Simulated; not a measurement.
# Pd2Si2Th, PBE: a self-consistent calculation at fixed positions

Program: an electronic-structure code (development build), plane waves with its own PAW datasets. The cell is strained, with displaced atoms. It was generated, and needn't be a real material.

## Input

Lengths are in Å, energies in eV and positions fractional. Keys for the starting density, mixing and convergence are left out.

```yaml
crystal:
  lattice:
    - [0.109485, 4.401585, 0.102461]
    - [4.238163, 0.109485, 0.068703]
    - [2.092437, 2.134158, -4.738744]
  atoms:
    - { symbol: Pd, position: [0.718687, 0.186177, 0.557674] }
    - { symbol: Pd, position: [0.209141, 0.694682, 0.502314] }
    - { symbol: Si, position: [0.415986, 0.369209, 0.225352] }
    - { symbol: Si, position: [0.552182, 0.68227, 0.774732] }
    - { symbol: Th, position: [0.966776, 0.971141, 0.008893] }
kpoints:
  mp_grid: { grid: [5, 5, 4], shift: [0.0, 0.0, 0.5] }
magnetization:
  spin_polarized: false
scf:
  occupations: { method: fermi_dirac }
  lower_state_search: "off"
hamiltonian:
  pseudopotentials: { kind: paw }
  xc: pbe
basis:
  ecutwfc: 420
```

## Result

- Free energy: -28454.0498 eV per cell, -5690.8100 eV per atom (its zero depends on the PAW datasets)
- Energy extrapolated to zero smearing: -28454.0127 eV per cell
- Valence electrons: 56
- k-points at the start of the run: 50
- Spin: not polarised

Electrons near each atom are the smooth valence density's integral over a sphere (radii in Å: Pd 1.40, Si 1.40, Th 1.40). The spheres may overlap, only waves up to 11 Å⁻¹ are summed, and the values aren't ionic charges.

| Atom | Electrons |
|---|---|
| Pd 1 | 17.68 |
| Pd 2 | 17.49 |
| Si 3 | 3.66 |
| Si 4 | 4.24 |
| Th 5 | 8.55 |

Long-wave Fourier components of the smooth valence density, as its integral over the cell times exp(-iG·r), in electrons:

| h k l | d, Å | Re | Im |
|---|---|---|---|
| 0 0 1 | 4.818 | -20.9 | 5.16 |
| 1 0 0 | 4.071 | 3.16 | 1.09 |
| 1 0 1 | 3.928 | -1.90 | 0.50 |
| 0 1 0 | 3.921 | 4.42 | 1.72 |
| 0 1 1 | 3.831 | 6.28 | 2.04 |
| 1 1 1 | 3.126 | -15.4 | -8.39 |
| 1 -1 0 | 2.975 | -17.5 | 4.05 |
| 1 1 0 | 2.693 | 20.5 | 13.2 |
| 1 0 -1 | 2.653 | 5.82 | 2.01 |
| 0 1 -1 | 2.598 | 0.00 | -1.76 |
| 1 1 2 | 2.557 | 21.1 | 4.94 |
| 1 -1 -1 | 2.543 | 23.1 | 1.18 |
| 1 0 2 | 2.537 | 10.6 | -0.78 |
| 0 1 2 | 2.521 | -3.65 | 0.14 |

This state isn't known to be the ground state.
